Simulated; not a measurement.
# P2F8Ca2, r2SCAN: a self-consistent calculation at fixed positions

Program: an electronic-structure code (development build), plane waves with its own PAW datasets. The cell is a known structure type with other elements put in, then strained and with its atoms displaced. It was generated, and needn't be a real material.

## Input

Lengths are in Å, energies in eV and positions fractional. Keys for the starting density, mixing and convergence are left out.

```yaml
crystal:
  lattice:
    - [-0.087951, 5.567446, 0.040855]
    - [5.409143, -0.087951, -0.001869]
    - [2.66253, 2.697489, -5.686064]
  atoms:
    - { symbol: P, position: [0.990202, 0.006407, 0.0015] }
    - { symbol: P, position: [0.755991, 0.244379, 0.496504] }
    - { symbol: F, position: [0.251873, 0.357612, 0.810328] }
    - { symbol: F, position: [0.109442, 0.196282, 0.301293] }
    - { symbol: F, position: [0.934369, 0.833482, 0.815536] }
    - { symbol: F, position: [0.581954, 0.503574, 0.315329] }
    - { symbol: F, position: [0.500461, 0.890569, 0.678161] }
    - { symbol: F, position: [0.648057, 0.069043, 0.181715] }
    - { symbol: F, position: [0.824705, 0.413422, 0.684915] }
    - { symbol: F, position: [0.170441, 0.749001, 0.186516] }
    - { symbol: Ca, position: [0.499424, 0.49902, 0.99886] }
    - { symbol: Ca, position: [0.247763, 0.749517, 0.500084] }
kpoints:
  mp_grid: { grid: [4, 4, 3], shift: [0.0, 0.0, 0.0] }
magnetization:
  spin_polarized: false
scf:
  occupations: { method: tetrahedron }
  lower_state_search: "off"
hamiltonian:
  pseudopotentials: { kind: paw }
  xc: r2scan
total_charge: 2
basis:
  ecutwfc: 500
```

## Result

- Free energy: -11658.6765 eV per cell, -971.5564 eV per atom (its zero depends on the PAW datasets)
- Valence electrons: 84
- k-points at the start of the run: 26
- Spin: not polarised

Electrons near each atom are the smooth valence density's integral over a sphere (radii in Å: P 1.39, F 0.96, Ca 1.40). The spheres may overlap, only waves up to 11 Å⁻¹ are summed, and the values aren't ionic charges.

| Atom | Electrons |
|---|---|
| P 1 | 4.00 |
| P 2 | 3.94 |
| F 3 | 6.67 |
| F 4 | 6.67 |
| F 5 | 6.67 |
| F 6 | 6.66 |
| F 7 | 6.67 |
| F 8 | 6.67 |
| F 9 | 6.67 |
| F 10 | 6.66 |
| Ca 11 | 8.28 |
| Ca 12 | 8.28 |

Long-wave Fourier components of the smooth valence density, as its integral over the cell times exp(-iG·r), in electrons:

| h k l | d, Å | Re | Im |
|---|---|---|---|
| 0 0 1 | 5.705 | 0.17 | -0.34 |
| 1 0 0 | 5.031 | -3.50 | -4.02 |
| 1 0 1 | 4.973 | -3.67 | 4.27 |
| 0 1 1 | 4.887 | -3.82 | -4.46 |
| 0 1 0 | 4.886 | -4.40 | 3.58 |
| 1 -1 0 | 3.942 | -0.32 | 1.40 |
| 1 1 1 | 3.817 | 0.30 | 0.42 |
| 1 -1 -1 | 3.259 | 15.3 | -0.13 |
| 1 -1 1 | 3.227 | 14.4 | -0.14 |
| 1 1 0 | 3.187 | 13.9 | 0.25 |
| 1 0 -1 | 3.162 | 2.02 | -1.65 |
| 1 1 2 | 3.158 | 13.4 | 0.93 |
| 1 0 2 | 3.119 | 0.12 | 2.17 |
| 0 1 2 | 3.111 | 1.58 | -1.60 |

This state isn't known to be the ground state.
